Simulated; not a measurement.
# Ni6B3Ce3, r2SCAN: a self-consistent calculation at fixed positions

Program: an electronic-structure code (development build), plane waves with its own PAW datasets. The cell is a known structure type with other elements put in, then strained and with its atoms displaced. It was generated, and needn't be a real material.

## Input

Lengths are in Å, energies in eV and positions fractional. Keys for the starting density, mixing and convergence are left out.

```yaml
crystal:
  lattice:
    - [5.481716, -0.09732, 0.047254]
    - [-2.82514, 4.516838, 0.10487]
    - [0.06788, 0.213139, 7.783816]
  atoms:
    - { symbol: Ni, position: [0.145876, 0.290137, 0.005028] }
    - { symbol: Ni, position: [0.847395, 0.14975, 0.316885] }
    - { symbol: Ni, position: [0.692834, 0.843983, 0.66937] }
    - { symbol: Ni, position: [0.823, 0.712312, 0.012561] }
    - { symbol: Ni, position: [0.137955, 0.819302, 0.329098] }
    - { symbol: Ni, position: [0.307141, 0.139234, 0.664594] }
    - { symbol: B, position: [0.514352, 0.004923, 0.503688] }
    - { symbol: B, position: [0.481615, 0.477705, 0.821762] }
    - { symbol: B, position: [0.982396, 0.49681, 0.1533] }
    - { symbol: Ce, position: [0.490605, 0.009486, 0.00086] }
    - { symbol: Ce, position: [0.50339, 0.49528, 0.307835] }
    - { symbol: Ce, position: [0.992181, 0.493747, 0.66129] }
kpoints:
  mp_grid: { grid: [4, 4, 3], shift: [0.0, 0.0, 0.5] }
magnetization:
  spin_polarized: false
scf:
  occupations: { method: fermi_dirac }
  lower_state_search: standard
hamiltonian:
  pseudopotentials: { kind: paw }
  xc: r2scan
basis:
  ecutwfc: 500
```

## Result

- Free energy: -55313.4419 eV per cell, -4609.4535 eV per atom (its zero depends on the PAW datasets)
- Energy extrapolated to zero smearing: -55313.1476 eV per cell
- Valence electrons: 153
- k-points at the start of the run: 26
- Spin: not polarised

Electrons near each atom are the smooth valence density's integral over a sphere (radii in Å: Ni 1.38, B 1.15, Ce 1.40). The spheres may overlap, only waves up to 11 Å⁻¹ are summed, and the values aren't ionic charges.

| Atom | Electrons |
|---|---|
| Ni 1 | 17.80 |
| Ni 2 | 17.80 |
| Ni 3 | 17.78 |
| Ni 4 | 17.72 |
| Ni 5 | 17.69 |
| Ni 6 | 17.78 |
| B 7 | 2.75 |
| B 8 | 2.88 |
| B 9 | 2.89 |
| Ce 10 | 9.34 |
| Ce 11 | 9.34 |
| Ce 12 | 9.31 |

Long-wave Fourier components of the smooth valence density, as its integral over the cell times exp(-iG·r), in electrons:

| h k l | d, Å | Re | Im |
|---|---|---|---|
| 0 0 1 | 7.774 | 3.18 | -3.56 |
| 1 -1 0 | 4.748 | 17.4 | 0.50 |
| 1 0 0 | 4.593 | 15.0 | 2.83 |
| 0 1 0 | 4.461 | 17.6 | 1.23 |
| 1 -1 -1 | 4.077 | 13.5 | -11.7 |
| 1 0 1 | 4.034 | 9.36 | -16.7 |
| 1 -1 1 | 4.027 | 15.0 | 17.5 |
| 0 1 1 | 3.967 | -13.8 | 0.85 |
| 0 0 2 | 3.887 | -4.72 | -7.57 |
| 1 0 -1 | 3.878 | 5.62 | 20.0 |
| 0 1 -1 | 3.778 | -15.6 | -4.75 |
| 1 0 2 | 3.035 | 6.63 | 9.21 |
| 1 -1 -2 | 3.028 | 10.6 | 13.1 |
| 0 1 2 | 3.016 | -11.0 | -1.92 |

This state isn't known to be the ground state.
